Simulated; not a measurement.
# Ba4Cd4Sb6, a composed functional: a self-consistent calculation at fixed positions

Program: an electronic-structure code (development build), plane waves with its own PAW datasets. The cell is a slab in vacuum. It was generated, and needn't be a real material.

## Input

Lengths are in Å, energies in eV and positions fractional. Keys for the starting density, mixing and convergence are left out.

```yaml
crystal:
  lattice:
    - [9.425932, 0.0, 0.0]
    - [1.303585, -4.619994, 0.0]
    - [0.0, 0.0, 22.538011]
  atoms:
    - { symbol: Ba, position: [0.74309, 0.458502, 0.458453] }
    - { symbol: Ba, position: [0.095604, 0.176657, 0.12499] }
    - { symbol: Ba, position: [0.704633, 0.332946, 0.263776] }
    - { symbol: Ba, position: [0.201541, 0.10808, 0.306852] }
    - { symbol: Cd, position: [0.734946, 0.84688, 0.124285] }
    - { symbol: Cd, position: [0.127848, 0.642473, 0.418762] }
    - { symbol: Cd, position: [0.493874, 0.444273, 0.126779] }
    - { symbol: Cd, position: [0.429155, 0.991086, 0.458827] }
    - { symbol: Sb, position: [0.975754, 0.743901, 0.222832] }
    - { symbol: Sb, position: [0.894869, 0.662195, 0.351013] }
    - { symbol: Sb, position: [0.431543, 0.509454, 0.387047] }
    - { symbol: Sb, position: [0.476768, 0.99477, 0.196229] }
    - { symbol: Sb, position: [0.262178, 0.54825, 0.022623] }
    - { symbol: Sb, position: [0.788744, 0.338599, 0.061765] }
kpoints:
  mp_grid: { grid: [2, 4, 1], shift: [0.5, 0.0, 0.0] }
magnetization:
  spin_polarized: false
scf:
  occupations: { method: fermi_dirac }
  lower_state_search: "off"
hamiltonian:
  pseudopotentials: { kind: paw }
  xc: { exchange: { b88: 0.16, rpw86: 0.84 }, correlation: pbe }
basis:
  ecutwfc: 420
```

## Result

- Free energy: -96373.6630 eV per cell, -6883.8331 eV per atom (its zero depends on the PAW datasets)
- Energy extrapolated to zero smearing: -96373.4225 eV per cell
- Valence electrons: 210
- k-points at the start of the run: 4
- Spin: not polarised

Electrons near each atom are the smooth valence density's integral over a sphere (radii in Å: Ba 1.40, Cd 1.40, Sb 1.40). The spheres may overlap, only waves up to 11 Å⁻¹ are summed, and the values aren't ionic charges.

| Atom | Electrons |
|---|---|
| Ba 1 | 7.37 |
| Ba 2 | 7.38 |
| Ba 3 | 7.38 |
| Ba 4 | 7.36 |
| Cd 5 | 18.78 |
| Cd 6 | 18.75 |
| Cd 7 | 18.72 |
| Cd 8 | 18.70 |
| Sb 9 | 13.15 |
| Sb 10 | 13.22 |
| Sb 11 | 13.18 |
| Sb 12 | 13.20 |
| Sb 13 | 12.89 |
| Sb 14 | 13.09 |

Long-wave Fourier components of the smooth valence density, as its integral over the cell times exp(-iG·r), in electrons:

| h k l | d, Å | Re | Im |
|---|---|---|---|
| 0 0 1 | 22.538 | 0.65 | -129 |
| 0 0 2 | 11.269 | 15.9 | -9.47 |
| 1 0 0 | 9.072 | -17.3 | 2.43 |
| 1 0 1 | 8.416 | 7.94 | 26.6 |
| 1 0 -1 | 8.416 | -11.6 | 15.5 |
| 0 0 3 | 7.513 | -23.1 | -72.3 |
| 1 0 2 | 7.066 | 17.2 | 1.32 |
| 1 0 -2 | 7.066 | -43.6 | -33.2 |
| 1 0 3 | 5.786 | 27.2 | 2.24 |
| 1 0 -3 | 5.786 | 34.3 | -29.3 |
| 0 0 4 | 5.635 | -29.1 | 25.8 |
| 1 0 4 | 4.786 | 26.4 | -32.8 |
| 1 0 -4 | 4.786 | -12.4 | 6.78 |
| 1 1 0 | 4.660 | -8.44 | 24.7 |

This state isn't known to be the ground state.
